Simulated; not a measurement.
# CH4, a composed functional: a self-consistent calculation at fixed positions

Program: an electronic-structure code (development build), plane waves with its own PAW datasets. The system is an isolated atom, molecule or cluster in a periodic box.

## Input

Lengths are in Å, energies in eV and positions fractional. Keys for the starting density, mixing and convergence are left out.

```yaml
crystal:
  lattice:
    - [11.902355, 0.0, 0.0]
    - [0.0, 12.117978, 0.0]
    - [0.0, 0.0, 11.947675]
  atoms:
    - { symbol: C, position: [0.474410352, 0.494305206, 0.521745268] }
    - { symbol: H, position: [0.564435796, 0.487918672, 0.529768337] }
    - { symbol: H, position: [0.447235649, 0.57218607, 0.553327211] }
    - { symbol: H, position: [0.435564204, 0.42781393, 0.566087993] }
    - { symbol: H, position: [0.449699197, 0.489180015, 0.433912007] }
kpoints:
  mp_grid: { grid: [1, 1, 1], shift: [0.0, 0.0, 0.0] }
magnetization:
  spin_polarized: false
scf:
  occupations: { method: fermi_dirac }
  lower_state_search: "off"
hamiltonian:
  pseudopotentials: { kind: paw }
  xc:
    exchange: { pbe: { weight: 1.0, kappa: 1.286, mu: 0.2344 } }
    correlation: lyp
basis:
  ecutwfc: 420
```

## Result

- Free energy: -318.2374 eV per cell, -63.6475 eV per atom (its zero depends on the PAW datasets)
- Energy extrapolated to zero smearing: -318.2374 eV per cell
- Valence electrons: 8
- k-points at the start of the run: 1
- Spin: not polarised

Electrons near each atom are the smooth valence density's integral over a sphere (radii in Å: C 1.06, H 0.66). The spheres may overlap, only waves up to 11 Å⁻¹ are summed, and the values aren't ionic charges.

| Atom | Electrons |
|---|---|
| C 1 | 4.65 |
| H 2 | 0.89 |
| H 3 | 0.91 |
| H 4 | 0.90 |
| H 5 | 0.88 |

Long-wave Fourier components of the smooth valence density, as its integral over the cell times exp(-iG·r), in electrons:

| h k l | d, Å | Re | Im |
|---|---|---|---|
| 0 1 0 | 12.118 | -7.56 | -0.28 |
| 0 0 1 | 11.948 | -7.49 | 1.02 |
| 1 0 0 | 11.902 | -7.45 | -1.23 |
| 0 1 1 | 8.508 | 7.12 | -0.68 |
| 0 1 -1 | 8.508 | 7.05 | 1.18 |
| 1 1 0 | 8.491 | 7.01 | 1.38 |
| 1 -1 0 | 8.491 | 7.09 | 0.89 |
| 1 0 1 | 8.432 | 7.13 | 0.18 |
| 1 0 -1 | 8.432 | 6.83 | 2.07 |
| 1 1 1 | 6.921 | -6.73 | -0.41 |
| 1 1 -1 | 6.921 | -6.43 | -2.11 |
| 1 -1 1 | 6.921 | -6.74 | 0.06 |
| 1 -1 -1 | 6.921 | -6.55 | -1.68 |
| 0 2 0 | 6.059 | 6.41 | 0.51 |

This state isn't known to be the ground state.
